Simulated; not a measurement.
# Zn2Ca4N2, r2SCAN: a self-consistent calculation at fixed positions

Program: an electronic-structure code (development build), plane waves with its own PAW datasets. The cell is a known structure type with other elements put in, then strained and with its atoms displaced. It was generated, and needn't be a real material.

## Input

Lengths are in Å, energies in eV and positions fractional. Keys for the starting density, mixing and convergence are left out.

```yaml
crystal:
  lattice:
    - [3.489855, -0.067688, 0.006607]
    - [1.915633, -8.732055, -0.043319]
    - [-0.009075, -0.025392, -4.966567]
  atoms:
    - { symbol: Zn, position: [0.006176, 0.914181, 0.728335] }
    - { symbol: Zn, position: [0.961871, 0.083319, 0.242222] }
    - { symbol: Ca, position: [0.216889, 0.574444, 0.768428] }
    - { symbol: Ca, position: [0.752457, 0.439779, 0.229601] }
    - { symbol: "N", position: [0.871634, 0.384152, 0.755371] }
    - { symbol: "N", position: [0.206419, 0.599827, 0.277683] }
    - { symbol: Ca, position: [0.356311, 0.233588, 0.743252] }
    - { symbol: Ca, position: [0.600061, 0.799239, 0.246167] }
kpoints:
  mp_grid: { grid: [5, 2, 4], shift: [0.0, 0.5, 0.5] }
magnetization:
  spin_polarized: false
scf:
  occupations: { method: gaussian, width: 0.0106 }
  lower_state_search: "off"
hamiltonian:
  pseudopotentials: { kind: paw }
  xc: r2scan
basis:
  ecutwfc: 500
```

## Result

- Free energy: -14711.2952 eV per cell, -1838.9119 eV per atom (its zero depends on the PAW datasets)
- Energy extrapolated to zero smearing: -14711.2952 eV per cell
- Valence electrons: 74
- k-points at the start of the run: 20
- Spin: not polarised

Electrons near each atom are the smooth valence density's integral over a sphere (radii in Å: Zn 1.40, Ca 1.40, N 1.02). The spheres may overlap, only waves up to 11 Å⁻¹ are summed, and the values aren't ionic charges.

| Atom | Electrons |
|---|---|
| Zn 1 | 11.10 |
| Zn 2 | 11.09 |
| Ca 3 | 8.69 |
| Ca 4 | 8.84 |
| N 5 | 4.93 |
| N 6 | 4.83 |
| Ca 7 | 9.01 |
| Ca 8 | 8.55 |

Long-wave Fourier components of the smooth valence density, as its integral over the cell times exp(-iG·r), in electrons:

| h k l | d, Å | Re | Im |
|---|---|---|---|
| 0 1 0 | 8.693 | -0.89 | 0.11 |
| 0 0 1 | 4.966 | 0.17 | 0.02 |
| 0 2 0 | 4.346 | 8.31 | 2.22 |
| 0 1 1 | 4.332 | 2.00 | -2.09 |
| 0 1 -1 | 4.293 | -5.56 | 0.07 |
| 1 1 0 | 3.446 | 11.4 | 1.43 |
| 1 0 0 | 3.394 | 14.1 | -0.28 |
| 0 2 1 | 3.288 | -8.71 | -3.45 |
| 0 2 -1 | 3.254 | 9.78 | 2.36 |
| 1 2 0 | 3.041 | 1.33 | 1.76 |
| 1 -1 0 | 2.938 | 6.59 | 3.68 |
| 0 3 0 | 2.898 | -6.73 | 2.84 |
| 1 1 -1 | 2.834 | 15.6 | 1.23 |
| 1 1 1 | 2.829 | -16.2 | -4.32 |

This state isn't known to be the ground state.
